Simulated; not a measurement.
# FeInTi, r2SCAN: a self-consistent calculation at fixed positions

Program: an electronic-structure code (development build), plane waves with its own PAW datasets. The cell is a known structure type with other elements put in, then strained and with its atoms displaced. It was generated, and needn't be a real material.

## Input

Lengths are in Å, energies in eV and positions fractional. Keys for the starting density, mixing and convergence are left out.

```yaml
crystal:
  lattice:
    - [-0.001376, 3.111328, 3.115799]
    - [3.112524, 0.000292, 3.114131]
    - [3.113098, 3.110234, -0.000281]
  atoms:
    - { symbol: Fe, position: [0.975881, 0.994659, 0.047269] }
    - { symbol: In, position: [0.566747, 0.476968, 0.462697] }
    - { symbol: Ti, position: [0.194792, 0.231752, 0.212085] }
kpoints:
  mp_grid: { grid: [5, 5, 5], shift: [0.0, 0.0, 0.0] }
magnetization:
  spin_polarized: false
scf:
  occupations: { method: fermi_dirac }
  lower_state_search: "off"
hamiltonian:
  pseudopotentials: { kind: paw }
  xc: r2scan
basis:
  ecutwfc: 500
```

## Result

- Free energy: -12598.2646 eV per cell, -4199.4215 eV per atom (its zero depends on the PAW datasets)
- Energy extrapolated to zero smearing: -12598.2134 eV per cell
- Valence electrons: 41
- k-points at the start of the run: 63
- Spin: not polarised

Electrons near each atom are the smooth valence density's integral over a sphere (radii in Å: Fe 1.40, In 1.40, Ti 1.40). The spheres may overlap, only waves up to 11 Å⁻¹ are summed, and the values aren't ionic charges.

| Atom | Electrons |
|---|---|
| Fe 1 | 15.55 |
| In 2 | 11.76 |
| Ti 3 | 11.17 |

Long-wave Fourier components of the smooth valence density, as its integral over the cell times exp(-iG·r), in electrons:

| h k l | d, Å | Re | Im |
|---|---|---|---|
| 1 0 0 | 3.596 | 7.32 | -2.24 |
| 0 0 1 | 3.595 | 5.47 | -13.7 |
| 1 1 1 | 3.594 | -1.58 | 5.16 |
| 0 1 0 | 3.594 | 4.88 | -9.04 |
| 1 1 0 | 3.115 | 12.3 | -3.36 |
| 0 1 1 | 3.114 | 11.5 | -2.80 |
| 1 0 1 | 3.111 | 13.0 | -7.34 |
| 1 0 -1 | 2.203 | 18.0 | 1.34 |
| 2 1 1 | 2.202 | 16.6 | 2.59 |
| 1 2 1 | 2.201 | 18.2 | 3.74 |
| 1 -1 0 | 2.201 | 18.9 | -0.53 |
| 0 1 -1 | 2.201 | 19.6 | 1.83 |
| 1 1 2 | 2.200 | 16.9 | 1.75 |
| 2 1 0 | 1.879 | 0.96 | 8.37 |

This state isn't known to be the ground state.
